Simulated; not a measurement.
# Pt2Na4O4, LDA: a self-consistent calculation at fixed positions

Program: an electronic-structure code (development build), plane waves with its own PAW datasets. The cell is a known structure type with other elements put in, at an estimated volume. It was generated, and needn't be a real material.

## Input

Lengths are in Å, energies in eV and positions fractional. Keys for the starting density, mixing and convergence are left out.

```yaml
crystal:
  lattice:
    - [2.924646, 0.0, 0.0]
    - [1.462323, -5.258141, 0.0]
    - [0.0, 0.0, -8.587259]
  atoms:
    - { symbol: Pt, position: [0.1219, 0.7562, 0.0] }
    - { symbol: Pt, position: [0.8781, 0.2438, 0.5] }
    - { symbol: Na, position: [0.3944, 0.2112, 0.1526] }
    - { symbol: Na, position: [0.6056, 0.7888, 0.6526] }
    - { symbol: Na, position: [0.1479, 0.7042, 0.3306] }
    - { symbol: Na, position: [0.8521, 0.2958, 0.8306] }
    - { symbol: O, position: [0.4799, 0.0402, 0.4099] }
    - { symbol: O, position: [0.5201, 0.9598, 0.9099] }
    - { symbol: O, position: [0.2795, 0.441, 0.5922] }
    - { symbol: O, position: [0.7205, 0.559, 0.0922] }
kpoints:
  mp_grid: { grid: [6, 4, 2], shift: [0.0, 0.5, 0.0] }
magnetization:
  spin_polarized: false
scf:
  occupations: { method: fermi_dirac, width: 0.0514 }
  lower_state_search: "off"
hamiltonian:
  pseudopotentials: { kind: paw }
  xc: lda
basis:
  ecutwfc: 420
```

## Result

- Free energy: -32577.9243 eV per cell, -3257.7924 eV per atom (its zero depends on the PAW datasets)
- Energy extrapolated to zero smearing: -32577.9243 eV per cell
- Valence electrons: 96
- k-points at the start of the run: 24
- Spin: not polarised

Electrons near each atom are the smooth valence density's integral over a sphere (radii in Å: Pt 1.40, Na 1.40, O 0.95). The spheres may overlap, only waves up to 11 Å⁻¹ are summed, and the values aren't ionic charges.

| Atom | Electrons |
|---|---|
| Pt 1 | 17.67 |
| Pt 2 | 17.67 |
| Na 3 | 8.41 |
| Na 4 | 8.41 |
| Na 5 | 8.39 |
| Na 6 | 8.39 |
| O 7 | 5.72 |
| O 8 | 5.72 |
| O 9 | 5.72 |
| O 10 | 5.72 |

Long-wave Fourier components of the smooth valence density, as the integral over the cell of the density times exp(-iG·r), in electrons:

| h k l | d, Å | Re | Im |
|---|---|---|---|
| 0 1 0 | 5.258 | 0.93 | 0.00 |
| 0 1 1 | 4.484 | 1.38 | 18.1 |
| 0 1 -1 | 4.484 | -1.38 | 18.1 |
| 0 0 2 | 4.294 | 23.2 | -1.50 |
| 0 1 2 | 3.326 | 2.20 | 9.83 |
| 0 1 -2 | 3.326 | 2.20 | -9.83 |
| 1 0 0 | 2.818 | 2.24 | 0.00 |
| 1 1 0 | 2.818 | 2.24 | 0.00 |
| 1 0 1 | 2.677 | -11.3 | -5.45 |
| 1 0 -1 | 2.677 | 11.3 | -5.45 |
| 1 1 1 | 2.677 | 11.3 | 5.45 |
| 1 1 -1 | 2.677 | -11.3 | 5.45 |
| 0 2 0 | 2.629 | -27.2 | 0.00 |
| 0 1 3 | 2.514 | -2.91 | 40.0 |

This state isn't known to be the ground state.
